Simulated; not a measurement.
# Si8Li4Ca4, a composed functional: a self-consistent calculation at fixed positions

Program: an electronic-structure code (development build), plane waves with its own PAW datasets. The cell is strained, with displaced atoms. It was generated, and needn't be a real material.

## Input

Lengths are in Å, energies in eV and positions fractional. Keys for the starting density, mixing and convergence are left out.

```yaml
crystal:
  lattice:
    - [7.938262, -0.045546, 0.010406]
    - [-0.021689, 3.825775, 0.031292]
    - [0.01394, 0.088029, 10.942474]
  atoms:
    - { symbol: Si, position: [0.224361, 0.23801, 0.440363] }
    - { symbol: Si, position: [0.269946, 0.74568, 0.926533] }
    - { symbol: Si, position: [0.72695, 0.225502, 0.068686] }
    - { symbol: Si, position: [0.768352, 0.747621, 0.567826] }
    - { symbol: Li, position: [0.000607, 0.295542, 0.624316] }
    - { symbol: Li, position: [0.488214, 0.780147, 0.118748] }
    - { symbol: Li, position: [0.488285, 0.243737, 0.889421] }
    - { symbol: Li, position: [0.9933, 0.729004, 0.40015] }
    - { symbol: Si, position: [0.664972, 0.257419, 0.679813] }
    - { symbol: Si, position: [0.818992, 0.787665, 0.175221] }
    - { symbol: Si, position: [0.164214, 0.249576, 0.823557] }
    - { symbol: Si, position: [0.345071, 0.75929, 0.320647] }
    - { symbol: Ca, position: [0.143697, 0.281355, 0.124179] }
    - { symbol: Ca, position: [0.377047, 0.731389, 0.63932] }
    - { symbol: Ca, position: [0.64505, 0.29082, 0.362842] }
    - { symbol: Ca, position: [0.869648, 0.745421, 0.869048] }
kpoints:
  mp_grid: { grid: [3, 5, 2], shift: [0.5, 0.5, 0.5] }
magnetization:
  spin_polarized: false
scf:
  occupations: { method: fermi_dirac }
  lower_state_search: "off"
hamiltonian:
  pseudopotentials: { kind: paw }
  xc: { exchange: r2scan, correlation: pbesol }
basis:
  ecutwfc: 500
```

## Result

- Free energy: -13260.4371 eV per cell, -828.7773 eV per atom (its zero depends on the PAW datasets)
- Energy extrapolated to zero smearing: -13260.3545 eV per cell
- Valence electrons: 84
- k-points at the start of the run: 15
- Spin: not polarised

Electrons near each atom are the smooth valence density's integral over a sphere (radii in Å: Si 1.40, Li 1.40, Ca 1.40). The spheres may overlap, only waves up to 11 Å⁻¹ are summed, and the values aren't ionic charges.

| Atom | Electrons |
|---|---|
| Si 1 | 3.23 |
| Si 2 | 3.44 |
| Si 3 | 3.45 |
| Si 4 | 3.37 |
| Li 5 | 2.80 |
| Li 6 | 2.83 |
| Li 7 | 2.80 |
| Li 8 | 2.73 |
| Si 9 | 3.37 |
| Si 10 | 3.44 |
| Si 11 | 3.43 |
| Si 12 | 3.26 |
| Ca 13 | 8.38 |
| Ca 14 | 8.41 |
| Ca 15 | 8.40 |
| Ca 16 | 8.40 |

Long-wave Fourier components of the smooth valence density, as its integral over the cell times exp(-iG·r), in electrons:

| h k l | d, Å | Re | Im |
|---|---|---|---|
| 0 0 1 | 10.941 | 0.88 | 0.88 |
| 1 0 0 | 7.938 | -0.69 | 0.34 |
| 1 0 1 | 6.433 | 9.18 | -0.69 |
| 1 0 -1 | 6.417 | 7.40 | -1.96 |
| 0 0 2 | 5.471 | -1.19 | -0.23 |
| 1 0 2 | 4.510 | -6.80 | 0.65 |
| 1 0 -2 | 4.499 | 10.4 | -1.84 |
| 2 0 0 | 3.969 | -6.38 | 0.82 |
| 0 1 0 | 3.825 | -3.51 | 0.32 |
| 2 0 1 | 3.734 | -15.1 | 2.42 |
| 2 0 -1 | 3.728 | 13.6 | -2.14 |
| 0 0 3 | 3.647 | 0.88 | -1.02 |
| 0 1 1 | 3.629 | -7.92 | -0.29 |
| 0 1 -1 | 3.593 | 11.5 | -0.69 |

This state isn't known to be the ground state.
